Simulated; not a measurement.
# Co2O6Li4, r2SCAN: a self-consistent calculation at fixed positions

Program: an electronic-structure code (development build), plane waves with its own PAW datasets. The cell is a known structure type with other elements put in, at an estimated volume. It was generated, and needn't be a real material.

## Input

Lengths are in Å, energies in eV and positions fractional. Keys for the starting density, mixing and convergence are left out.

```yaml
crystal:
  lattice:
    - [0.0, 5.217992, 0.0]
    - [4.585855, -2.608996, 0.0]
    - [0.0, 0.0, -4.610607]
  atoms:
    - { symbol: Co, position: [0.1782, 0.0, 0.5] }
    - { symbol: Co, position: [0.8218, 0.0, 0.0] }
    - { symbol: O, position: [0.1315, 0.0, 0.1297] }
    - { symbol: O, position: [0.8685, 0.0, 0.6297] }
    - { symbol: Li, position: [0.5198, 0.3516, 0.9847] }
    - { symbol: Li, position: [0.4802, 0.6484, 0.4847] }
    - { symbol: Li, position: [0.1682, 0.6484, 0.9847] }
    - { symbol: Li, position: [0.8318, 0.3516, 0.4847] }
    - { symbol: O, position: [0.4695, 0.3044, 0.5914] }
    - { symbol: O, position: [0.5305, 0.6956, 0.0914] }
    - { symbol: O, position: [0.1651, 0.6956, 0.5914] }
    - { symbol: O, position: [0.8349, 0.3044, 0.0914] }
kpoints:
  mp_grid: { grid: [4, 4, 4], shift: [0.0, 0.5, 0.5] }
magnetization:
  spin_polarized: false
scf:
  occupations: { method: cold, width: 0.2379 }
  lower_state_search: "off"
hamiltonian:
  pseudopotentials: { kind: paw }
  xc: r2scan
basis:
  ecutwfc: 500
```

## Result

- Free energy: -14496.1978 eV per cell, -1208.0165 eV per atom (its zero depends on the PAW datasets)
- Energy extrapolated to zero smearing: -14496.1655 eV per cell
- Valence electrons: 82
- k-points at the start of the run: 12
- Spin: not polarised

Electrons near each atom are the smooth valence density's integral over a sphere (radii in Å: Co 1.39, O 0.95, Li 1.40). The spheres may overlap, only waves up to 11 Å⁻¹ are summed, and the values aren't ionic charges.

| Atom | Electrons |
|---|---|
| Co 1 | 19.50 |
| Co 2 | 19.50 |
| O 3 | 5.82 |
| O 4 | 5.82 |
| Li 5 | 4.20 |
| Li 6 | 4.20 |
| Li 7 | 4.20 |
| Li 8 | 4.20 |
| O 9 | 5.84 |
| O 10 | 5.84 |
| O 11 | 5.84 |
| O 12 | 5.84 |

Long-wave Fourier components of the smooth valence density, as its integral over the cell times exp(-iG·r), in electrons:

| h k l | d, Å | Re | Im |
|---|---|---|---|
| 0 1 0 | 4.586 | 26.9 | 0.00 |
| 1 0 0 | 4.535 | 12.4 | 0.00 |
| 1 -1 0 | 4.535 | 12.4 | 0.00 |
| 1 0 1 | 3.233 | 0.71 | 23.8 |
| 1 0 -1 | 3.233 | -0.71 | 23.8 |
| 1 -1 1 | 3.233 | 0.71 | 23.8 |
| 1 -1 -1 | 3.233 | -0.71 | 23.8 |
| 1 1 0 | 2.638 | 26.1 | 0.00 |
| 1 -2 0 | 2.638 | 26.1 | 0.00 |
| 2 -1 0 | 2.609 | -28.5 | 0.00 |
| 0 0 2 | 2.305 | 33.1 | -19.2 |
| 0 2 0 | 2.293 | 15.1 | 0.00 |
| 1 1 1 | 2.290 | -11.3 | 10.1 |
| 1 1 -1 | 2.290 | 11.3 | 10.1 |

This state isn't known to be the ground state.
